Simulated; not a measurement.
# CeTe3V, PBE: a self-consistent calculation at fixed positions

Program: an electronic-structure code (development build), plane waves with its own PAW datasets. The cell is a slab in vacuum. It was generated, and needn't be a real material.

## Input

Lengths are in Å, energies in eV and positions fractional. Keys for the starting density, mixing and convergence are left out.

```yaml
crystal:
  lattice:
    - [7.066286, 0.0, 0.0]
    - [0.011724, 4.955069, 0.0]
    - [0.0, 0.0, 19.22106337]
  atoms:
    - { symbol: Ce, position: [0.390701, 0.039752, 0.55185124] }
    - { symbol: Te, position: [0.111421, 0.499598, 0.44222319] }
    - { symbol: Te, position: [0.887943, 0.952441, 0.55777681] }
    - { symbol: Te, position: [0.621112, 0.512249, 0.45141169] }
    - { symbol: V, position: [0.858111, 0.494258, 0.55386084] }
kpoints:
  mp_grid: { grid: [3, 4, 1], shift: [0.0, 0.0, 0.0] }
magnetization:
  spin_polarized: true
scf:
  occupations: { method: cold, width: 0.2321 }
hamiltonian:
  pseudopotentials: { kind: paw }
  xc: pbe
efield:
  axis: 3
  dipole_correction: true
basis:
  ecutwfc: 420
```

## Result

- Free energy: -30427.2990 eV per cell, -6085.4598 eV per atom (its zero depends on the PAW datasets)
- Energy extrapolated to zero smearing: -30427.2796 eV per cell
- Valence electrons: 73
- k-points at the start of the run: 7
- Spin: collinear
- Total spin moment of the cell: about 3.6 μB

Electrons near each atom are the smooth valence density's integral over a sphere (radii in Å: Ce 1.40, Te 1.40, V 1.40). The spheres may overlap, only waves up to 11 Å⁻¹ are summed, and the values aren't ionic charges. The spin moments are the program's own, from other spheres that don't overlap.

| Atom | Electrons | Spin moment, μB |
|---|---|---|
| Ce 1 | 9.22 | 1.42 |
| Te 2 | 13.98 | -0.09 |
| Te 3 | 14.31 | -0.07 |
| Te 4 | 14.06 | -0.06 |
| V 5 | 12.28 | 1.70 |

Long-wave Fourier components of the smooth valence density, as its integral over the cell times exp(-iG·r), in electrons:

| h k l | d, Å | Re | Im |
|---|---|---|---|
| 0 0 1 | 19.221 | -67.6 | 3.14 |
| 0 0 2 | 9.611 | 53.0 | -5.43 |
| 1 0 0 | 7.066 | 11.6 | 13.1 |
| 1 0 1 | 6.632 | -15.3 | -9.00 |
| 1 0 -1 | 6.632 | -5.66 | -15.5 |
| 0 0 3 | 6.407 | -33.0 | 6.42 |
| 1 0 2 | 5.693 | 16.0 | 3.98 |
| 1 0 -2 | 5.693 | -1.07 | 16.0 |
| 0 1 0 | 4.955 | -16.4 | 2.42 |
| 0 0 4 | 4.805 | 12.0 | -6.15 |
| 0 1 1 | 4.798 | 15.1 | 9.21 |
| 0 1 -1 | 4.798 | 15.8 | -13.6 |
| 1 0 3 | 4.746 | -14.0 | 1.14 |
| 1 0 -3 | 4.746 | 7.20 | -14.7 |

This state isn't known to be the ground state. An open f shell has many self-consistent states, and a run often ends in a higher one.
